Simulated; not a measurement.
# Pb2O5Rb4, r2SCAN: a self-consistent calculation at fixed positions

Program: an electronic-structure code (development build), plane waves with its own PAW datasets. The cell is a crystal's, with a point defect. It was generated, and needn't be a real material.

## Input

Lengths are in Å, energies in eV and positions fractional. Keys for the starting density, mixing and convergence are left out.

```yaml
crystal:
  lattice:
    - [5.416133, 3.71595, 0.012502]
    - [5.424268, -3.727715, 0.001346]
    - [-0.00768, -0.008948, -6.015431]
  atoms:
    - { symbol: Pb, position: [0.089573, 0.900943, 0.75917] }
    - { symbol: Pb, position: [0.890231, 0.102132, 0.25911] }
    - { symbol: O, position: [0.130403, 0.124301, 0.997297] }
    - { symbol: O, position: [0.878756, 0.869287, 0.498162] }
    - { symbol: O, position: [0.10525, 0.161166, 0.522456] }
    - { symbol: O, position: [0.379256, 0.606506, 0.821918] }
    - { symbol: O, position: [0.567226, 0.363929, 0.308041] }
    - { symbol: Rb, position: [0.433539, 0.213537, 0.76898] }
    - { symbol: Rb, position: [0.507643, 0.785722, 0.281366] }
    - { symbol: Rb, position: [0.822481, 0.524234, 0.741416] }
    - { symbol: Rb, position: [0.164547, 0.494265, 0.208205] }
kpoints:
  mp_grid: { grid: [3, 3, 3], shift: [0.5, 0.5, 0.0] }
magnetization:
  spin_polarized: false
scf:
  occupations: { method: fermi_dirac, width: 0.0326 }
  lower_state_search: "off"
hamiltonian:
  pseudopotentials: { kind: paw }
  xc: r2scan
total_charge: 1
basis:
  ecutwfc: 500
```

## Result

- Free energy: -39802.3383 eV per cell, -3618.3944 eV per atom (its zero depends on the PAW datasets)
- Energy extrapolated to zero smearing: -39802.3286 eV per cell
- Valence electrons: 93
- k-points at the start of the run: 14
- Spin: not polarised

Electrons near each atom are the smooth valence density's integral over a sphere (radii in Å: Pb 1.40, O 0.95, Rb 1.40). The spheres may overlap, only waves up to 11 Å⁻¹ are summed, and the values aren't ionic charges.

| Atom | Electrons |
|---|---|
| Pb 1 | 12.05 |
| Pb 2 | 12.01 |
| O 3 | 5.58 |
| O 4 | 5.61 |
| O 5 | 5.58 |
| O 6 | 5.50 |
| O 7 | 5.49 |
| Rb 8 | 7.51 |
| Rb 9 | 7.46 |
| Rb 10 | 7.47 |
| Rb 11 | 7.49 |

Long-wave Fourier components of the smooth valence density, as its integral over the cell times exp(-iG·r), in electrons:

| h k l | d, Å | Re | Im |
|---|---|---|---|
| 0 1 0 | 6.143 | 10.3 | -5.01 |
| 1 0 0 | 6.130 | 14.8 | -6.60 |
| 0 0 1 | 6.015 | -4.37 | 0.96 |
| 1 1 0 | 5.420 | 18.7 | -2.51 |
| 1 0 -1 | 4.302 | -13.1 | -12.0 |
| 0 1 1 | 4.300 | -12.0 | -1.60 |
| 0 1 -1 | 4.296 | 2.88 | -1.39 |
| 1 0 1 | 4.285 | 6.76 | -6.92 |
| 1 1 -1 | 4.032 | -1.34 | -0.83 |
| 1 1 1 | 4.022 | 2.29 | -4.83 |
| 1 -1 0 | 3.722 | 18.6 | 1.39 |
| 1 2 0 | 3.253 | 9.01 | -2.61 |
| 2 1 0 | 3.248 | 4.51 | -2.96 |
| 1 -1 -1 | 3.169 | -27.6 | -2.16 |

This state isn't known to be the ground state.
